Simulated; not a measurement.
# Hf2Si2Se2, r2SCAN: a self-consistent calculation at fixed positions

Program: an electronic-structure code (development build), plane waves with its own PAW datasets. The cell is strained, with displaced atoms. It was generated, and needn't be a real material.

## Input

Lengths are in Å, energies in eV and positions fractional. Keys for the starting density, mixing and convergence are left out.

```yaml
crystal:
  lattice:
    - [3.702581, -0.002048, -0.010846]
    - [-0.002048, 3.715164, -0.012211]
    - [-0.024859, -0.027987, 8.527232]
  atoms:
    - { symbol: Hf, position: [0.998779, 0.520592, 0.261835] }
    - { symbol: Hf, position: [0.517753, 0.005199, 0.739925] }
    - { symbol: Si, position: [0.009328, 0.95981, 0.013355] }
    - { symbol: Si, position: [0.512804, 0.501348, 0.002531] }
    - { symbol: Se, position: [0.992008, 0.510584, 0.611611] }
    - { symbol: Se, position: [0.495799, 0.962937, 0.391021] }
kpoints:
  mp_grid: { grid: [5, 5, 2], shift: [0.5, 0.5, 0.0] }
magnetization:
  spin_polarized: false
scf:
  occupations: { method: fermi_dirac }
  lower_state_search: "off"
hamiltonian:
  pseudopotentials: { kind: paw }
  xc: r2scan
basis:
  ecutwfc: 500
```

## Result

- Free energy: -43706.3284 eV per cell, -7284.3881 eV per atom (its zero depends on the PAW datasets)
- Energy extrapolated to zero smearing: -43706.3030 eV per cell
- Valence electrons: 92
- k-points at the start of the run: 26
- Spin: not polarised

Electrons near each atom are the smooth valence density's integral over a sphere (radii in Å: Hf 1.40, Si 1.40, Se 1.40). The spheres may overlap, only waves up to 11 Å⁻¹ are summed, and the values aren't ionic charges.

| Atom | Electrons |
|---|---|
| Hf 1 | 23.89 |
| Hf 2 | 23.78 |
| Si 3 | 3.42 |
| Si 4 | 3.42 |
| Se 5 | 15.21 |
| Se 6 | 15.23 |

Long-wave Fourier components of the smooth valence density, as its integral over the cell times exp(-iG·r), in electrons:

| h k l | d, Å | Re | Im |
|---|---|---|---|
| 0 0 1 | 8.527 | -19.8 | -0.14 |
| 0 0 2 | 4.263 | -32.1 | -0.05 |
| 0 1 0 | 3.715 | -0.22 | 6.04 |
| 1 0 0 | 3.703 | 0.14 | 2.67 |
| 0 1 -1 | 3.414 | -4.07 | -24.7 |
| 1 0 -1 | 3.404 | 2.46 | 22.0 |
| 0 1 1 | 3.398 | 4.53 | 19.7 |
| 1 0 1 | 3.389 | -2.60 | -22.5 |
| 0 0 3 | 2.842 | 18.6 | -0.61 |
| 0 1 -2 | 2.810 | 2.10 | -16.5 |
| 1 0 -2 | 2.804 | -1.44 | 14.3 |
| 0 1 2 | 2.792 | -1.93 | 14.9 |
| 1 0 2 | 2.788 | 0.58 | -18.0 |
| 1 -1 0 | 2.624 | -49.6 | -0.31 |

This state isn't known to be the ground state.
